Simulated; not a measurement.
# N2Nb2Cr2, HSE06: a self-consistent calculation at fixed positions

Program: an electronic-structure code (development build), plane waves with its own PAW datasets. The cell matches entry 1528599 of the Crystallography Open Database, at 0.996 times its volume per atom.

## Input

Lengths are in Å, energies in eV and positions fractional. Keys for the starting density, mixing and convergence are left out.

```yaml
crystal:
  lattice:
    - [3.032927, 0.0, 0.0]
    - [0.0, 3.032927, 0.0]
    - [0.0, 0.0, 7.381088]
  atoms:
    - { symbol: "N", position: [0.0, 0.5, 0.35] }
    - { symbol: "N", position: [0.5, 0.0, 0.65] }
    - { symbol: Nb, position: [0.0, 0.5, 0.669], spin: 1.0 }
    - { symbol: Nb, position: [0.5, 0.0, 0.331], spin: 1.0 }
    - { symbol: Cr, position: [0.0, 0.5, 0.088], spin: 3.0 }
    - { symbol: Cr, position: [0.5, 0.0, 0.912], spin: 3.0 }
kpoints:
  mp_grid: { grid: [6, 6, 3], shift: [0, 0, 0] }
magnetization:
  spin_polarized: true
scf:
  occupations: { method: fermi_dirac, width: 0.0642 }
hamiltonian:
  pseudopotentials: { kind: paw }
  xc: hse06
basis:
  ecutwfc: 420
```

## Result

- Free energy: -16633.4182 eV per cell, -2772.2364 eV per atom (its zero depends on the PAW datasets)
- Energy extrapolated to zero smearing: -16633.4041 eV per cell
- Valence electrons: 64
- k-points at the start of the run: 20
- Spin: collinear
- Total spin moment of the cell: about 0.0 μB

Electrons near each atom are the smooth valence density's integral over a sphere (radii in Å: N 1.02, Nb 1.40, Cr 1.40). The spheres may overlap, only waves up to 11 Å⁻¹ are summed, and the values aren't ionic charges. The spin moments are the program's own, from other spheres that don't overlap.

| Atom | Electrons | Spin moment, μB |
|---|---|---|
| N 1 | 5.19 | -0.02 |
| N 2 | 5.19 | 0.02 |
| Nb 3 | 11.71 | -0.33 |
| Nb 4 | 11.71 | 0.33 |
| Cr 5 | 13.93 | -1.94 |
| Cr 6 | 13.93 | 1.94 |

Long-wave Fourier components of the smooth valence density, as its integral over the cell times exp(-iG·r), in electrons:

| h k l | d, Å | Re | Im |
|---|---|---|---|
| 0 0 1 | 7.381 | 5.47 | 0.00 |
| 0 0 2 | 3.691 | -1.57 | 0.00 |
| 0 1 1 | 2.805 | 0.00 | 3.66 |
| 0 1 -1 | 2.805 | 0.00 | -3.66 |
| 1 0 1 | 2.805 | 0.00 | -3.66 |
| 1 0 -1 | 2.805 | 0.00 | 3.66 |
| 0 0 3 | 2.460 | 14.3 | 0.00 |
| 0 1 2 | 2.343 | 0.00 | 16.9 |
| 0 1 -2 | 2.343 | 0.00 | -16.9 |
| 1 0 2 | 2.343 | 0.00 | -16.9 |
| 1 0 -2 | 2.343 | 0.00 | 16.9 |
| 1 1 0 | 2.145 | -27.2 | 0.00 |
| 1 -1 0 | 2.145 | -27.2 | 0.00 |
| 1 1 1 | 2.059 | -5.09 | 0.00 |

This state isn't known to be the ground state. A hybrid can settle in a wrong state on a partly filled d or f shell, so these values are doubtful.
